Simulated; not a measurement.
# NaYO2, a composed functional: a self-consistent calculation at fixed positions

Program: an electronic-structure code (development build), plane waves with its own PAW datasets. The cell is a known structure type with other elements put in, then strained and with its atoms displaced. It was generated, and needn't be a real material.

## Input

Lengths are in Å, energies in eV and positions fractional. Keys for the starting density, mixing and convergence are left out.

```yaml
crystal:
  lattice:
    - [3.369537, -0.000954, -0.000323]
    - [-1.685595, 2.917837, 0.000337]
    - [-2.0e-06, -1.944556, 5.774196]
  atoms:
    - { symbol: Na, position: [0.48152, 0.968019, 0.506063] }
    - { symbol: "Y", position: [0.026825, 0.986146, 0.999082] }
    - { symbol: O, position: [0.197338, 0.478824, 0.783152] }
    - { symbol: O, position: [0.664995, 0.439659, 0.203672] }
kpoints:
  mp_grid: { grid: [4, 5, 2], shift: [0, 0, 0] }
magnetization:
  spin_polarized: false
scf:
  occupations: { method: fermi_dirac }
hamiltonian:
  pseudopotentials: { kind: paw }
  xc:
    exchange: pbe
    correlation: pbe
    exx: { coeff: 0.17, omega: 0.135 }
basis:
  ecutwfc: 420
```

## Result

The hybrid ran on the mesh above. Its free energy and density were then corrected to a 6×6×3 mesh, by adding the change that a PBE run showed between the two meshes.

- Free energy: -6477.4693 eV per cell, -1619.3673 eV per atom (its zero depends on the PAW datasets)
- Valence electrons: 32
- k-points at the start of the run: 22
- Spin: not polarised

Electrons near each atom are the smooth valence density's integral over a sphere (radii in Å: Na 1.40, Y 1.40, O 0.95). The spheres may overlap, only waves up to 11 Å⁻¹ are summed, and the values aren't ionic charges.

| Atom | Electrons |
|---|---|
| Na 1 | 8.31 |
| Y 2 | 9.22 |
| O 3 | 5.71 |
| O 4 | 5.73 |

Long-wave Fourier components of the smooth valence density, as the integral over the cell of the density times exp(-iG·r), in electrons:

| h k l | d, Å | Re | Im |
|---|---|---|---|
| 0 0 1 | 5.774 | 3.38 | 0.49 |
| 0 0 2 | 2.887 | 3.78 | -1.10 |
| 1 -1 0 | 2.878 | -1.85 | -0.75 |
| 0 1 -1 | 2.877 | -2.47 | -1.39 |
| 1 0 0 | 2.877 | -2.39 | -1.98 |
| 1 -1 1 | 2.766 | 2.80 | -3.82 |
| 0 1 0 | 2.765 | 2.76 | -0.48 |
| 1 0 -1 | 2.765 | 3.18 | -3.13 |
| 1 -1 -1 | 2.421 | 17.3 | -0.30 |
| 0 1 -2 | 2.419 | 16.9 | 3.20 |
| 1 0 1 | 2.419 | 16.4 | 3.17 |
| 1 -1 2 | 2.232 | -5.38 | -0.76 |
| 0 1 1 | 2.232 | -4.63 | -1.36 |
| 1 0 -2 | 2.232 | -4.72 | -2.68 |

This state isn't known to be the ground state.
